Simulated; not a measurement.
# Pd2Mo, PBE: a self-consistent calculation at fixed positions

Program: an electronic-structure code (development build), plane waves with its own PAW datasets. The cell is a known structure type with other elements put in, then strained and with its atoms displaced. It was generated, and needn't be a real material.

## Input

Lengths are in Å, energies in eV and positions fractional. Keys for the starting density, mixing and convergence are left out.

```yaml
crystal:
  lattice:
    - [0.013871, -0.005198, 3.806772]
    - [2.916235, 0.009199, 0.010599]
    - [1.464518, 4.219493, -1.903845]
  atoms:
    - { symbol: Pd, position: [0.361333, 0.681389, 0.651763] }
    - { symbol: Pd, position: [0.683068, 0.399302, 0.328441] }
    - { symbol: Mo, position: [0.99687, 0.959885, 0.99175] }
kpoints:
  mp_grid: { grid: [5, 6, 4], shift: [0.5, 0.5, 0.0] }
magnetization:
  spin_polarized: false
scf:
  occupations: { method: fermi_dirac, width: 0.0748 }
  lower_state_search: "off"
hamiltonian:
  pseudopotentials: { kind: paw }
  xc: pbe
basis:
  ecutwfc: 420
```

## Result

- Free energy: -18901.7036 eV per cell, -6300.5679 eV per atom (its zero depends on the PAW datasets)
- Energy extrapolated to zero smearing: -18901.6838 eV per cell
- Valence electrons: 50
- k-points at the start of the run: 60
- Spin: not polarised

Electrons near each atom are the smooth valence density's integral over a sphere (radii in Å: Pd 1.40, Mo 1.40). The spheres may overlap, only waves up to 11 Å⁻¹ are summed, and the values aren't ionic charges.

| Atom | Electrons |
|---|---|
| Pd 1 | 17.46 |
| Pd 2 | 17.47 |
| Mo 3 | 12.53 |

Long-wave Fourier components of the smooth valence density, as its integral over the cell times exp(-iG·r), in electrons:

| h k l | d, Å | Re | Im |
|---|---|---|---|
| 0 0 1 | 4.212 | -4.91 | -0.41 |
| 1 0 -1 | 3.473 | -2.34 | 2.00 |
| 1 0 0 | 3.465 | -4.79 | 2.08 |
| 0 1 1 | 2.761 | -0.30 | 3.42 |
| 0 1 0 | 2.750 | -6.53 | 5.17 |
| 1 1 0 | 2.323 | 21.8 | -5.37 |
| 1 -1 -1 | 2.307 | 22.6 | -0.61 |
| 1 0 -2 | 2.263 | 22.1 | -4.98 |
| 1 0 1 | 2.257 | 22.7 | -0.97 |
| 0 0 2 | 2.106 | -2.34 | -0.40 |
| 1 1 1 | 2.037 | -4.79 | 4.51 |
| 1 1 -1 | 2.031 | -1.33 | 3.74 |
| 0 1 2 | 2.029 | 18.7 | -0.34 |
| 1 -1 -2 | 2.029 | -6.45 | -1.35 |

This state isn't known to be the ground state.
